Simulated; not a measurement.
# Sb2Au2Sr2, r2SCAN: a self-consistent calculation at fixed positions

Program: an electronic-structure code (development build), plane waves with its own PAW datasets. The cell is a known structure type with other elements put in, then strained and with its atoms displaced. It was generated, and needn't be a real material.

## Input

Lengths are in Å, energies in eV and positions fractional. Keys for the starting density, mixing and convergence are left out.

```yaml
crystal:
  lattice:
    - [2.30104, 3.954297, 0.083398]
    - [-2.376937, 3.998116, 0.106348]
    - [-0.041712, 0.19911, 8.526473]
  atoms:
    - { symbol: Sb, position: [0.309981, 0.389919, 0.263934] }
    - { symbol: Sb, position: [0.703982, 0.625052, 0.73298] }
    - { symbol: Au, position: [0.316926, 0.327226, 0.757151] }
    - { symbol: Au, position: [0.694982, 0.693295, 0.250452] }
    - { symbol: Sr, position: [0.035226, 0.935759, 0.001856] }
    - { symbol: Sr, position: [0.052626, 0.962606, 0.497065] }
kpoints:
  mp_grid: { grid: [5, 5, 2], shift: [0.0, 0.0, 0.5] }
magnetization:
  spin_polarized: false
scf:
  occupations: { method: methfessel_paxton, width: 0.0105 }
  lower_state_search: "off"
hamiltonian:
  pseudopotentials: { kind: paw }
  xc: r2scan
basis:
  ecutwfc: 500
```

## Result

- Free energy: -46440.5475 eV per cell, -7740.0913 eV per atom (its zero depends on the PAW datasets)
- Energy extrapolated to zero smearing: -46440.5475 eV per cell
- Valence electrons: 88
- k-points at the start of the run: 25
- Spin: not polarised

Electrons near each atom are the smooth valence density's integral over a sphere (radii in Å: Sb 1.40, Au 1.40, Sr 1.40). The spheres may overlap, only waves up to 11 Å⁻¹ are summed, and the values aren't ionic charges.

| Atom | Electrons |
|---|---|
| Sb 1 | 13.39 |
| Sb 2 | 13.36 |
| Au 3 | 18.03 |
| Au 4 | 18.05 |
| Sr 5 | 8.04 |
| Sr 6 | 8.06 |

Long-wave Fourier components of the smooth valence density, as the integral over the cell of the density times exp(-iG·r), in electrons:

| h k l | d, Å | Re | Im |
|---|---|---|---|
| 0 0 1 | 8.519 | -1.96 | -0.31 |
| 0 0 2 | 4.260 | -38.8 | 1.07 |
| 0 1 0 | 4.064 | -16.4 | 5.44 |
| 1 0 0 | 3.998 | -6.16 | -2.65 |
| 1 1 0 | 3.972 | -16.3 | 3.35 |
| 0 1 1 | 3.714 | 12.0 | -0.97 |
| 1 1 1 | 3.667 | -0.21 | 2.33 |
| 1 0 1 | 3.642 | 6.31 | -0.45 |
| 0 1 -1 | 3.623 | -10.1 | 1.20 |
| 1 0 -1 | 3.598 | -5.14 | 0.01 |
| 1 1 -1 | 3.537 | 1.01 | 2.00 |
| 0 1 2 | 2.988 | 34.2 | 1.33 |
| 1 1 2 | 2.976 | 28.0 | -2.12 |
| 1 0 2 | 2.939 | 26.9 | -3.39 |

This state isn't known to be the ground state.
